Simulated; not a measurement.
# Li2GeTeO6, Hartree-Fock: a self-consistent calculation at fixed positions

Program: an electronic-structure code (development build), plane waves with its own PAW datasets. The cell is strained, with displaced atoms. It was generated, and needn't be a real material.

## Input

Lengths are in Å, energies in eV and positions fractional. Keys for the starting density, mixing and convergence are left out.

```yaml
crystal:
  lattice:
    - [2.491428, 4.276592, -0.001659]
    - [-2.603291, 4.341176, -0.037801]
    - [0.071855, -2.89438, 4.820472]
  atoms:
    - { symbol: Li, position: [0.308186, 0.299815, 0.908964] }
    - { symbol: Li, position: [0.031639, 0.041383, 0.104309] }
    - { symbol: Ge, position: [0.513825, 0.509658, 0.518521] }
    - { symbol: Te, position: [0.829779, 0.818929, 0.474292] }
    - { symbol: O, position: [0.877429, 0.610374, 0.732288] }
    - { symbol: O, position: [0.233704, 0.875951, 0.723087] }
    - { symbol: O, position: [0.619963, 0.230547, 0.723601] }
    - { symbol: O, position: [0.102172, 0.452508, 0.268049] }
    - { symbol: O, position: [0.716044, 0.107641, 0.278984] }
    - { symbol: O, position: [0.450045, 0.711695, 0.271799] }
kpoints:
  mp_grid: { grid: [3, 3, 2], shift: [0, 0, 0] }
magnetization:
  spin_polarized: false
scf:
  occupations: { method: fermi_dirac }
hamiltonian:
  pseudopotentials: { kind: paw }
  xc: hf
basis:
  ecutwfc: 420
```

## Result

The hybrid ran on the mesh above. Its free energy and density were then corrected to a 4×4×4 mesh, by adding the change that a PBE run showed between the two meshes.

- Free energy: -14937.7271 eV per cell, -1493.7727 eV per atom (its zero depends on the PAW datasets)
- Valence electrons: 72
- k-points at the start of the run: 10
- Spin: not polarised

Electrons near each atom are the smooth valence density's integral over a sphere (radii in Å: Li 1.40, Ge 1.40, Te 1.40, O 0.95). The spheres may overlap, only waves up to 11 Å⁻¹ are summed, and the values aren't ionic charges.

| Atom | Electrons |
|---|---|
| Li 1 | 3.02 |
| Li 2 | 3.07 |
| Ge 3 | 14.19 |
| Te 4 | 15.01 |
| O 5 | 5.87 |
| O 6 | 5.89 |
| O 7 | 5.86 |
| O 8 | 5.90 |
| O 9 | 5.89 |
| O 10 | 5.90 |

Long-wave Fourier components of the smooth valence density, as its integral over the cell times exp(-iG·r), in electrons:

| h k l | d, Å | Re | Im |
|---|---|---|---|
| 0 0 1 | 4.807 | -24.3 | -0.69 |
| 0 1 0 | 4.218 | -6.55 | 10.4 |
| 1 0 0 | 4.161 | -5.50 | 10.8 |
| 1 1 -1 | 4.138 | -6.60 | -9.39 |
| 0 1 -1 | 3.806 | 6.02 | -11.2 |
| 1 0 -1 | 3.704 | 6.26 | -10.9 |
| 1 1 0 | 3.684 | 6.27 | 9.64 |
| 1 0 1 | 2.783 | 6.59 | -11.3 |
| 1 1 -2 | 2.777 | 7.16 | 10.6 |
| 0 1 1 | 2.775 | 6.64 | -10.9 |
| 1 -1 0 | 2.546 | 7.83 | -0.63 |
| 1 2 -1 | 2.529 | 8.32 | -1.00 |
| 2 1 -1 | 2.475 | 8.32 | -1.55 |
| 0 1 -2 | 2.437 | -2.73 | 4.18 |

This state isn't known to be the ground state.
